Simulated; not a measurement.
# S4Li2Nb2, PBE with spin-orbit coupling: a self-consistent calculation at fixed positions

Program: an electronic-structure code (development build), plane waves with its own PAW datasets. The cell is strained, with displaced atoms. It was generated, and needn't be a real material.

## Input

Lengths are in Å, energies in eV and positions fractional. Keys for the starting density, mixing and convergence are left out.

```yaml
crystal:
  lattice:
    - [1.705046, 2.976687, -0.005293]
    - [-1.649405, 2.944563, 0.001357]
    - [-0.025751, -0.008801, 12.653831]
  atoms:
    - { symbol: S, position: [0.386392, 0.273768, 0.126351] }
    - { symbol: S, position: [0.672968, 0.66008, 0.626652] }
    - { symbol: S, position: [0.32096, 0.327455, 0.364678] }
    - { symbol: S, position: [0.64363, 0.67745, 0.871744] }
    - { symbol: Li, position: [0.015533, 0.977378, 0.000439] }
    - { symbol: Li, position: [0.016418, 0.968574, 0.490181] }
    - { symbol: Nb, position: [0.993764, 0.004529, 0.253322], spin: 1, spin_axis: [-0.00204, -0.0007, 1.0] }
    - { symbol: Nb, position: [0.998126, 0.981828, 0.747293], spin: 1, spin_axis: [-0.00204, -0.0007, 1.0] }
kpoints:
  mp_grid: { grid: [6, 6, 2], shift: [0.0, 0.0, 0.0] }
magnetization:
  noncollinear: true
  spin_orbit: true
scf:
  occupations: { method: fermi_dirac }
hamiltonian:
  pseudopotentials: { kind: paw_fr }
  xc: pbe
basis:
  ecutwfc: 420
```

## Result

- Free energy: -13134.4835 eV per cell, -1641.8104 eV per atom (its zero depends on the PAW datasets)
- Energy extrapolated to zero smearing: -13134.4803 eV per cell
- Valence electrons: 56
- k-points at the start of the run: 72
- Spin: spinor wavefunctions, with every site's spin moment under 0.01 μB

Electrons near each atom are the smooth valence density's integral over a sphere (radii in Å: S 1.32, Li 1.40, Nb 1.40). The spheres may overlap, only waves up to 11 Å⁻¹ are summed, and the values aren't ionic charges.

| Atom | Electrons |
|---|---|
| S 1 | 5.52 |
| S 2 | 5.55 |
| S 3 | 5.68 |
| S 4 | 5.53 |
| Li 5 | 2.90 |
| Li 6 | 2.86 |
| Nb 7 | 11.58 |
| Nb 8 | 11.47 |

Long-wave Fourier components of the smooth valence density, as the integral over the cell of the density times exp(-iG·r), in electrons:

| h k l | d, Å | Re | Im |
|---|---|---|---|
| 0 0 1 | 12.654 | -0.27 | -0.34 |
| 0 0 2 | 6.327 | -17.9 | 0.34 |
| 0 0 3 | 4.218 | 1.41 | -0.01 |
| 0 0 4 | 3.163 | 6.58 | -0.43 |
| 1 1 0 | 2.960 | 11.6 | 0.87 |
| 1 0 0 | 2.942 | 11.1 | 0.24 |
| 0 1 0 | 2.895 | 12.6 | 0.84 |
| 1 1 -1 | 2.883 | -5.41 | -0.22 |
| 1 1 1 | 2.882 | 5.29 | 0.20 |
| 1 0 -1 | 2.868 | 4.42 | 0.09 |
| 1 0 1 | 2.863 | -6.61 | 0.25 |
| 0 1 1 | 2.824 | -6.60 | -1.03 |
| 0 1 -1 | 2.820 | 7.46 | 0.45 |
| 1 1 -2 | 2.683 | -8.21 | -0.99 |

This state isn't known to be the ground state.
